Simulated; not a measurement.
# CoSiMn2S4TiC2Cl6, PBE: a self-consistent calculation at fixed positions

Program: an electronic-structure code (development build), plane waves with its own PAW datasets. The cell is a stack of two films. It was generated, and needn't be a real material.

## Input

Lengths are in Å, energies in eV and positions fractional. Keys for the starting density, mixing and convergence are left out.

```yaml
crystal:
  lattice:
    - [5.621481, 0.074993, -0.057124]
    - [2.883606, 5.479112, -0.03569]
    - [-0.104159, -0.013376, 10.582801]
  atoms:
    - { symbol: Co, position: [0.398939, 0.968962, 0.325305] }
    - { symbol: Si, position: [0.985074, 0.776617, 0.128731] }
    - { symbol: Mn, position: [0.674579, 0.380324, 0.219033] }
    - { symbol: Mn, position: [0.297012, 0.164226, 0.029629] }
    - { symbol: S, position: [0.870404, 0.478301, 0.077418] }
    - { symbol: S, position: [0.604467, 0.077278, 0.16733] }
    - { symbol: S, position: [0.265218, 0.657747, 0.271862] }
    - { symbol: S, position: [0.943285, 0.281388, 0.392083] }
    - { symbol: Ti, position: [0.010458, 0.332848, 0.714907] }
    - { symbol: C, position: [0.374828, 0.67752, 0.852483] }
    - { symbol: C, position: [0.695576, 0.036384, 0.575613] }
    - { symbol: Cl, position: [0.331661, 0.166271, 0.830131] }
    - { symbol: Cl, position: [0.149593, 0.499752, 0.586736] }
    - { symbol: Cl, position: [0.678938, 0.51822, 0.592514] }
    - { symbol: Cl, position: [0.856683, 0.17952, 0.831969] }
    - { symbol: Cl, position: [0.88174, 0.645194, 0.824871] }
    - { symbol: Cl, position: [0.160127, 0.057886, 0.585084] }
kpoints:
  mp_grid: { grid: [4, 4, 2], shift: [0.0, 0.5, 0.0] }
magnetization:
  spin_polarized: false
scf:
  occupations: { method: fermi_dirac }
  lower_state_search: "off"
hamiltonian:
  pseudopotentials: { kind: paw }
  xc: pbe
basis:
  ecutwfc: 420
```

## Result

- Free energy: -26629.5150 eV per cell, -1566.4421 eV per atom (its zero depends on the PAW datasets)
- Energy extrapolated to zero smearing: -26629.1663 eV per cell
- Valence electrons: 137
- k-points at the start of the run: 16
- Spin: not polarised

Electrons near each atom are the smooth valence density's integral over a sphere (radii in Å: Co 1.39, Si 1.40, Mn 1.40, S 1.32, Ti 1.40, C 1.06, Cl 1.28). The spheres may overlap, only waves up to 11 Å⁻¹ are summed, and the values aren't ionic charges.

| Atom | Electrons |
|---|---|
| Co 1 | 16.19 |
| Si 2 | 3.74 |
| Mn 3 | 15.07 |
| Mn 4 | 14.72 |
| S 5 | 5.49 |
| S 6 | 5.83 |
| S 7 | 5.55 |
| S 8 | 5.21 |
| Ti 9 | 13.32 |
| C 10 | 2.86 |
| C 11 | 2.86 |
| Cl 12 | 6.61 |
| Cl 13 | 6.37 |
| Cl 14 | 6.37 |
| Cl 15 | 6.43 |
| Cl 16 | 6.37 |
| Cl 17 | 6.43 |

Long-wave Fourier components of the smooth valence density, as its integral over the cell times exp(-iG·r), in electrons:

| h k l | d, Å | Re | Im |
|---|---|---|---|
| 0 0 1 | 10.581 | 3.49 | -6.83 |
| 0 1 0 | 5.440 | 1.00 | -31.6 |
| 0 0 2 | 5.291 | -21.8 | -6.69 |
| 1 1 0 | 5.048 | -18.7 | -30.4 |
| 1 0 0 | 4.939 | -1.11 | -7.23 |
| 0 1 -1 | 4.842 | -3.22 | 1.61 |
| 0 1 1 | 4.834 | 4.38 | -18.2 |
| 1 1 -1 | 4.590 | -6.55 | 17.3 |
| 1 1 1 | 4.523 | -9.22 | -2.30 |
| 1 0 -1 | 4.504 | -4.93 | -28.2 |
| 1 0 1 | 4.447 | -1.75 | 26.2 |
| 0 1 -2 | 3.797 | 16.2 | -14.6 |
| 0 1 2 | 3.789 | -2.50 | 15.9 |
| 1 1 -2 | 3.687 | -18.7 | 9.88 |

This state isn't known to be the ground state.
